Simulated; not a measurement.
# V2C2O6, a composed functional: a self-consistent calculation at fixed positions

Program: an electronic-structure code (development build), plane waves with its own PAW datasets. The cell is a known structure type with other elements put in, at an estimated volume. It was generated, and needn't be a real material.

## Input

Lengths are in Å, energies in eV and positions fractional. Keys for the starting density, mixing and convergence are left out.

```yaml
crystal:
  lattice:
    - [2.20095712, 3.81216943, 0.0]
    - [-2.20095712, 3.81216943, 0.0]
    - [0.0, -2.54144628, 4.24187868]
  atoms:
    - { symbol: V, position: [0.0, 0.0, 0.0] }
    - { symbol: V, position: [0.5, 0.5, 0.5] }
    - { symbol: C, position: [0.25, 0.25, 0.75] }
    - { symbol: C, position: [0.75, 0.75, 0.25] }
    - { symbol: O, position: [0.539, 0.961, 0.75] }
    - { symbol: O, position: [0.25, 0.539, 0.75] }
    - { symbol: O, position: [0.961, 0.25, 0.75] }
    - { symbol: O, position: [0.461, 0.039, 0.25] }
    - { symbol: O, position: [0.75, 0.461, 0.25] }
    - { symbol: O, position: [0.039, 0.75, 0.25] }
kpoints:
  mp_grid: { grid: [5, 5, 4], shift: [0.0, 0.0, 0.5] }
magnetization:
  spin_polarized: false
scf:
  occupations: { method: fermi_dirac }
  lower_state_search: "off"
hamiltonian:
  pseudopotentials: { kind: paw }
  xc:
    exchange: { pbe: { weight: 1.0, kappa: 1.038, mu: 0.2178 } }
    correlation: pbe
basis:
  ecutwfc: 420
```

## Result

- Free energy: -9733.1313 eV per cell, -973.3131 eV per atom (its zero depends on the PAW datasets)
- Energy extrapolated to zero smearing: -9732.9942 eV per cell
- Valence electrons: 70
- k-points at the start of the run: 30
- Spin: not polarised

Electrons near each atom are the smooth valence density's integral over a sphere (radii in Å: V 1.40, C 1.06, O 0.95). The spheres may overlap, only waves up to 11 Å⁻¹ are summed, and the values aren't ionic charges.

| Atom | Electrons |
|---|---|
| V 1 | 13.96 |
| V 2 | 13.96 |
| C 3 | 6.24 |
| C 4 | 6.24 |
| O 5 | 6.16 |
| O 6 | 6.16 |
| O 7 | 6.16 |
| O 8 | 6.16 |
| O 9 | 6.16 |
| O 10 | 6.16 |

Long-wave Fourier components of the smooth valence density, as its integral over the cell times exp(-iG·r), in electrons:

| h k l | d, Å | Re | Im |
|---|---|---|---|
| 1 1 0 | 3.270 | 8.45 | 0.00 |
| 0 1 -1 | 3.270 | 8.45 | 0.00 |
| 1 0 -1 | 3.270 | 8.45 | 0.00 |
| 1 1 -2 | 2.443 | 21.4 | 0.00 |
| 0 1 1 | 2.443 | 21.4 | 0.00 |
| 1 0 1 | 2.443 | 21.4 | 0.00 |
| 1 2 -1 | 2.201 | 6.21 | 0.00 |
| 2 1 -1 | 2.201 | 6.21 | 0.00 |
| 1 -1 0 | 2.201 | 6.21 | 0.00 |
| 0 0 2 | 2.121 | -9.72 | 0.00 |
| 1 2 0 | 1.954 | -14.4 | 0.00 |
| 1 2 -2 | 1.954 | 14.4 | 0.00 |
| 2 1 0 | 1.954 | 14.4 | 0.00 |
| 2 1 -2 | 1.954 | -14.4 | 0.00 |

This state isn't known to be the ground state.
